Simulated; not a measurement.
# Co4Ca12, a composed functional: a self-consistent calculation at fixed positions

Program: an electronic-structure code (development build), plane waves with its own PAW datasets. The cell is a known structure type with other elements put in, at an estimated volume. It was generated, and needn't be a real material.

## Input

Lengths are in Å, energies in eV and positions fractional. Keys for the starting density, mixing and convergence are left out.

```yaml
crystal:
  lattice:
    - [6.864449, 0.0, 0.0]
    - [0.0, 9.288915, 0.0]
    - [0.0, 0.0, 6.153662]
  atoms:
    - { symbol: Co, position: [0.388, 0.25, 0.4512] }
    - { symbol: Co, position: [0.112, 0.75, 0.9512] }
    - { symbol: Co, position: [0.888, 0.25, 0.0488] }
    - { symbol: Co, position: [0.612, 0.75, 0.5488] }
    - { symbol: Ca, position: [0.0416, 0.25, 0.6372] }
    - { symbol: Ca, position: [0.4584, 0.75, 0.1372] }
    - { symbol: Ca, position: [0.5416, 0.25, 0.8628] }
    - { symbol: Ca, position: [0.9584, 0.75, 0.3628] }
    - { symbol: Ca, position: [0.1758, 0.0651, 0.1738] }
    - { symbol: Ca, position: [0.3242, 0.9349, 0.6738] }
    - { symbol: Ca, position: [0.6758, 0.4349, 0.3262] }
    - { symbol: Ca, position: [0.8242, 0.5651, 0.8262] }
    - { symbol: Ca, position: [0.8242, 0.9349, 0.8262] }
    - { symbol: Ca, position: [0.6758, 0.0651, 0.3262] }
    - { symbol: Ca, position: [0.3242, 0.5651, 0.6738] }
    - { symbol: Ca, position: [0.1758, 0.4349, 0.1738] }
kpoints:
  mp_grid: { grid: [3, 2, 3], shift: [0.0, 0.5, 0.0] }
magnetization:
  spin_polarized: false
scf:
  occupations: { method: gaussian, width: 0.0648 }
  lower_state_search: "off"
hamiltonian:
  pseudopotentials: { kind: paw }
  xc: { exchange: { slater: 0.17, b88: 0.83 }, correlation: pbesol }
basis:
  ecutwfc: 420
```

## Result

- Free energy: -42239.9828 eV per cell, -2639.9989 eV per atom (its zero depends on the PAW datasets)
- Energy extrapolated to zero smearing: -42239.9752 eV per cell
- Valence electrons: 188
- k-points at the start of the run: 4
- Spin: not polarised

Electrons near each atom are the smooth valence density's integral over a sphere (radii in Å: Co 1.39, Ca 1.40). The spheres may overlap, only waves up to 11 Å⁻¹ are summed, and the values aren't ionic charges.

| Atom | Electrons |
|---|---|
| Co 1 | 16.58 |
| Co 2 | 16.58 |
| Co 3 | 16.58 |
| Co 4 | 16.58 |
| Ca 5 | 8.60 |
| Ca 6 | 8.60 |
| Ca 7 | 8.60 |
| Ca 8 | 8.60 |
| Ca 9 | 8.59 |
| Ca 10 | 8.59 |
| Ca 11 | 8.59 |
| Ca 12 | 8.59 |
| Ca 13 | 8.59 |
| Ca 14 | 8.59 |
| Ca 15 | 8.59 |
| Ca 16 | 8.59 |

Long-wave Fourier components of the smooth valence density, as its integral over the cell times exp(-iG·r), in electrons:

| h k l | d, Å | Re | Im |
|---|---|---|---|
| 0 1 1 | 5.130 | -16.9 | 0.00 |
| 0 1 -1 | 5.130 | 16.9 | 0.00 |
| 0 2 0 | 4.644 | -49.2 | 0.00 |
| 1 0 1 | 4.582 | 37.2 | 0.00 |
| 1 0 -1 | 4.582 | 37.2 | 0.00 |
| 1 1 1 | 4.109 | 31.4 | 0.00 |
| 1 1 -1 | 4.109 | 31.4 | 0.00 |
| 1 -1 1 | 4.109 | -31.4 | 0.00 |
| 1 -1 -1 | 4.109 | -31.4 | 0.00 |
| 2 0 0 | 3.432 | 0.69 | 0.00 |
| 1 2 1 | 3.262 | -16.5 | 0.00 |
| 1 2 -1 | 3.262 | -16.5 | 0.00 |
| 1 -2 1 | 3.262 | -16.5 | 0.00 |
| 1 -2 -1 | 3.262 | -16.5 | 0.00 |

This state isn't known to be the ground state.
